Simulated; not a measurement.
# InNHo3Co, PBE: a self-consistent calculation at fixed positions

Program: an electronic-structure code (development build), plane waves with its own PAW datasets. The cell is a crystal's, with a point defect. It was generated, and needn't be a real material.

## Input

Lengths are in Å, energies in eV and positions fractional. Keys for the starting density, mixing and convergence are left out.

```yaml
crystal:
  lattice:
    - [4.950935, 0.003103, -0.023511]
    - [0.003103, 5.036925, -0.011219]
    - [-0.023511, -0.011219, 4.976312]
  atoms:
    - { symbol: In, position: [0.008202, 0.984425, 0.011528] }
    - { symbol: "N", position: [0.491687, 0.492286, 0.495525] }
    - { symbol: Ho, position: [0.496535, 0.500725, 0.015708] }
    - { symbol: Ho, position: [0.024234, 0.493991, 0.515214] }
    - { symbol: Ho, position: [0.482705, 0.994889, 0.508385] }
    - { symbol: Co, position: [0.982278, 0.973441, 0.566087] }
kpoints:
  mp_grid: { grid: [4, 4, 4], shift: [0.0, 0.5, 0.0] }
magnetization:
  spin_polarized: false
scf:
  occupations: { method: gaussian, width: 0.0931 }
  lower_state_search: "off"
hamiltonian:
  pseudopotentials: { kind: paw }
  xc: pbe
basis:
  ecutwfc: 420
```

## Result

- Free energy: -45060.5983 eV per cell, -7510.0997 eV per atom (its zero depends on the PAW datasets)
- Energy extrapolated to zero smearing: -45060.3949 eV per cell
- Valence electrons: 98
- k-points at the start of the run: 32
- Spin: not polarised

Electrons near each atom are the smooth valence density's integral over a sphere (radii in Å: In 1.40, N 1.02, Ho 1.40, Co 1.39). The spheres may overlap, only waves up to 11 Å⁻¹ are summed, and the values aren't ionic charges.

| Atom | Electrons |
|---|---|
| In 1 | 11.71 |
| N 2 | 4.74 |
| Ho 3 | 18.96 |
| Ho 4 | 19.19 |
| Ho 5 | 19.17 |
| Co 6 | 17.19 |

Long-wave Fourier components of the smooth valence density, as its integral over the cell times exp(-iG·r), in electrons:

| h k l | d, Å | Re | Im |
|---|---|---|---|
| 0 1 0 | 5.037 | 3.52 | 3.33 |
| 0 0 1 | 4.976 | -25.5 | 6.10 |
| 1 0 0 | 4.951 | 3.57 | -4.03 |
| 0 1 -1 | 3.548 | -14.0 | -6.67 |
| 1 1 0 | 3.533 | 10.9 | 4.43 |
| 0 1 1 | 3.532 | -15.6 | 4.88 |
| 1 -1 0 | 3.529 | 11.4 | 0.05 |
| 1 0 -1 | 3.526 | -14.3 | -5.13 |
| 1 0 1 | 3.493 | -15.0 | 9.00 |
| 1 1 -1 | 2.894 | 33.8 | -3.49 |
| 1 -1 -1 | 2.883 | 31.7 | -2.72 |
| 1 -1 1 | 2.873 | 31.7 | -0.44 |
| 1 1 1 | 2.867 | 30.8 | -1.59 |
| 0 2 0 | 2.518 | 55.5 | 6.80 |

This state isn't known to be the ground state.
